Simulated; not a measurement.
# Hg2In4Se8, PBE: a self-consistent calculation at fixed positions

Program: an electronic-structure code (development build), plane waves with its own PAW datasets. The cell is a slab in vacuum. It was generated, and needn't be a real material.

## Input

Lengths are in Å, energies in eV and positions fractional. Keys for the starting density, mixing and convergence are left out.

```yaml
crystal:
  lattice:
    - [8.193048, 0.0, 0.0]
    - [3.891028, -6.740936, 0.0]
    - [0.0, 0.0, 18.9006]
  atoms:
    - { symbol: Hg, position: [0.231866, 0.226478, 0.234659] }
    - { symbol: Hg, position: [0.56098, 0.566689, 0.324842] }
    - { symbol: In, position: [0.729283, 0.724236, 0.108418] }
    - { symbol: In, position: [0.731429, 0.227762, 0.111843] }
    - { symbol: In, position: [0.893385, 0.905723, 0.278673] }
    - { symbol: In, position: [0.231285, 0.723671, 0.105604] }
    - { symbol: Se, position: [0.42024, 0.400986, 0.028322] }
    - { symbol: Se, position: [0.02596, 0.607663, 0.19147] }
    - { symbol: Se, position: [0.565196, 0.560071, 0.177554] }
    - { symbol: Se, position: [0.605525, 0.034282, 0.188556] }
    - { symbol: Se, position: [0.407338, 0.860636, 0.024976] }
    - { symbol: Se, position: [0.037919, 0.060035, 0.18699] }
    - { symbol: Se, position: [0.852264, 0.424429, 0.022265] }
    - { symbol: Se, position: [0.875257, 0.901839, 0.033408] }
kpoints:
  mp_grid: { grid: [3, 3, 1], shift: [0.5, 0.0, 0.0] }
magnetization:
  spin_polarized: false
scf:
  occupations: { method: fermi_dirac }
  lower_state_search: "off"
hamiltonian:
  pseudopotentials: { kind: paw }
  xc: pbe
basis:
  ecutwfc: 420
```

## Result

- Free energy: -93770.3325 eV per cell, -6697.8809 eV per atom (its zero depends on the PAW datasets)
- Energy extrapolated to zero smearing: -93770.1284 eV per cell
- Valence electrons: 220
- k-points at the start of the run: 5
- Spin: not polarised

Electrons near each atom are the smooth valence density's integral over a sphere (radii in Å: Hg 1.40, In 1.40, Se 1.40). The spheres may overlap, only waves up to 11 Å⁻¹ are summed, and the values aren't ionic charges.

| Atom | Electrons |
|---|---|
| Hg 1 | 18.49 |
| Hg 2 | 18.47 |
| In 3 | 11.60 |
| In 4 | 11.58 |
| In 5 | 11.43 |
| In 6 | 11.42 |
| Se 7 | 14.81 |
| Se 8 | 15.06 |
| Se 9 | 15.07 |
| Se 10 | 15.06 |
| Se 11 | 14.76 |
| Se 12 | 15.06 |
| Se 13 | 14.79 |
| Se 14 | 14.93 |

Long-wave Fourier components of the smooth valence density, as its integral over the cell times exp(-iG·r), in electrons:

| h k l | d, Å | Re | Im |
|---|---|---|---|
| 0 0 1 | 18.901 | 107 | -143 |
| 0 0 2 | 9.450 | -18.4 | -83.9 |
| 1 0 0 | 7.096 | -9.57 | 23.5 |
| 1 1 0 | 6.906 | 17.7 | -2.02 |
| 0 1 0 | 6.741 | -7.28 | 17.6 |
| 1 0 1 | 6.643 | 11.7 | 15.0 |
| 1 0 -1 | 6.643 | -12.5 | 11.0 |
| 1 1 1 | 6.487 | 7.96 | -3.41 |
| 1 1 -1 | 6.487 | 6.43 | 12.2 |
| 0 1 1 | 6.349 | 9.47 | 10.5 |
| 0 1 -1 | 6.349 | -7.09 | 8.27 |
| 0 0 3 | 6.300 | -0.72 | -7.88 |
| 1 0 2 | 5.674 | -1.45 | 0.11 |
| 1 0 -2 | 5.674 | -19.0 | 17.2 |

This state isn't known to be the ground state.
